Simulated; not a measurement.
# W, PBE: a self-consistent calculation at fixed positions

Program: an electronic-structure code (development build), plane waves with its own PAW datasets. The system is an isolated atom, molecule or cluster in a periodic box.

## Input

Lengths are in Å, energies in eV and positions fractional. Keys for the starting density, mixing and convergence are left out.

```yaml
crystal:
  lattice:
    - [7.263351, 0.0, 0.0]
    - [0.0, 6.98469, 0.0]
    - [0.0, 0.0, 9.459953]
  atoms:
    - { symbol: W, position: [0.166589, 0.570161, 0.008937] }
kpoints:
  mp_grid: { grid: [1, 1, 1], shift: [0.0, 0.0, 0.0] }
magnetization:
  spin_polarized: false
scf:
  occupations: { method: fermi_dirac }
  lower_state_search: "off"
hamiltonian:
  pseudopotentials: { kind: paw }
  xc: pbe
basis:
  ecutwfc: 420
```

## Result

- Free energy: -10374.1801 eV per cell, -10374.1801 eV per atom (its zero depends on the PAW datasets)
- Energy extrapolated to zero smearing: -10373.8446 eV per cell
- Valence electrons: 14
- k-points at the start of the run: 1
- Spin: not polarised

Electrons near each atom are the smooth valence density's integral over a sphere (radii in Å: W 1.40). The spheres may overlap, only waves up to 11 Å⁻¹ are summed, and the values aren't ionic charges.

| Atom | Electrons |
|---|---|
| W 1 | 11.76 |

Long-wave Fourier components of the smooth valence density, as its integral over the cell times exp(-iG·r), in electrons:

| h k l | d, Å | Re | Im |
|---|---|---|---|
| 0 0 1 | 9.460 | 12.9 | -0.72 |
| 1 0 0 | 7.263 | 6.10 | -10.6 |
| 0 1 0 | 6.985 | -10.9 | 5.15 |
| 1 0 1 | 5.761 | 5.11 | -10.1 |
| 1 0 -1 | 5.761 | 6.21 | -9.48 |
| 0 1 1 | 5.619 | -9.86 | 5.35 |
| 0 1 -1 | 5.619 | -10.4 | 4.21 |
| 1 1 0 | 5.035 | -0.89 | 10.6 |
| 1 -1 0 | 5.035 | -8.77 | 6.07 |
| 0 0 2 | 4.730 | 10.3 | -1.16 |
| 1 1 1 | 4.444 | -0.27 | 9.98 |
| 1 1 -1 | 4.444 | -1.39 | 9.89 |
| 1 -1 1 | 4.444 | -7.87 | 6.13 |
| 1 -1 -1 | 4.444 | -8.51 | 5.22 |

This state isn't known to be the ground state.
